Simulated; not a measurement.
# CdRb2Se2O6, a composed functional: a self-consistent calculation at fixed positions

Program: an electronic-structure code (development build), plane waves with its own PAW datasets. The cell is a slab in vacuum. It was generated, and needn't be a real material.

## Input

Lengths are in Å, energies in eV and positions fractional. Keys for the starting density, mixing and convergence are left out.

```yaml
crystal:
  lattice:
    - [5.633355, 0.0, 0.0]
    - [-2.716621, 5.026897, 0.0]
    - [0.0, 0.0, 22.66703821]
  atoms:
    - { symbol: Cd, position: [0.741105, 0.226745, 0.54714093] }
    - { symbol: Rb, position: [0.780469, 0.24765, 0.37499385] }
    - { symbol: Rb, position: [0.141557, 0.918539, 0.4286939] }
    - { symbol: Se, position: [0.417374, 0.572797, 0.51782182] }
    - { symbol: Se, position: [0.086232, 0.934516, 0.58404931] }
    - { symbol: O, position: [0.584262, 0.40503, 0.48233745] }
    - { symbol: O, position: [0.557944, 0.859342, 0.48601166] }
    - { symbol: O, position: [0.109516, 0.401107, 0.4848034] }
    - { symbol: O, position: [0.947522, 0.107172, 0.62500615] }
    - { symbol: O, position: [0.374059, 0.055449, 0.62398462] }
    - { symbol: O, position: [0.916211, 0.625074, 0.62336009] }
kpoints:
  mp_grid: { grid: [4, 4, 1], shift: [0.0, 0.0, 0.0] }
magnetization:
  spin_polarized: false
scf:
  occupations: { method: fermi_dirac }
  lower_state_search: "off"
hamiltonian:
  pseudopotentials: { kind: paw }
  xc: { exchange: slater, correlation: pbe }
efield:
  axis: 3
  dipole_correction: true
  amplitude: -0.07
basis:
  ecutwfc: 420
```

## Result

- Free energy: -28287.2883 eV per cell, -2571.5717 eV per atom (its zero depends on the PAW datasets)
- Energy extrapolated to zero smearing: -28287.2006 eV per cell
- Valence electrons: 106
- k-points at the start of the run: 10
- Spin: not polarised

Electrons near each atom are the smooth valence density's integral over a sphere (radii in Å: Cd 1.40, Rb 1.40, Se 1.40, O 0.95). The spheres may overlap, only waves up to 11 Å⁻¹ are summed, and the values aren't ionic charges.

| Atom | Electrons |
|---|---|
| Cd 1 | 18.65 |
| Rb 2 | 7.43 |
| Rb 3 | 7.44 |
| Se 4 | 16.81 |
| Se 5 | 16.40 |
| O 6 | 5.60 |
| O 7 | 5.79 |
| O 8 | 5.67 |
| O 9 | 5.47 |
| O 10 | 5.56 |
| O 11 | 5.44 |

Long-wave Fourier components of the smooth valence density, as its integral over the cell times exp(-iG·r), in electrons:

| h k l | d, Å | Re | Im |
|---|---|---|---|
| 0 0 1 | 22.667 | -93.1 | 16.5 |
| 0 0 2 | 11.334 | 61.3 | -27.1 |
| 0 0 3 | 7.556 | -26.3 | 28.3 |
| 0 0 4 | 5.667 | 2.53 | -21.1 |
| 0 1 0 | 5.027 | 8.39 | -12.2 |
| 1 0 0 | 4.956 | 4.54 | 6.48 |
| 0 1 1 | 4.908 | -5.34 | 17.7 |
| 0 1 -1 | 4.908 | -3.62 | 2.65 |
| 1 -1 0 | 4.873 | -8.21 | -3.40 |
| 1 0 1 | 4.842 | 0.58 | 1.16 |
| 1 0 -1 | 4.842 | -1.84 | -11.5 |
| 1 -1 1 | 4.764 | 12.9 | 3.42 |
| 1 -1 -1 | 4.764 | 0.42 | -2.92 |
| 0 1 2 | 4.595 | -5.77 | -16.9 |

This state isn't known to be the ground state.
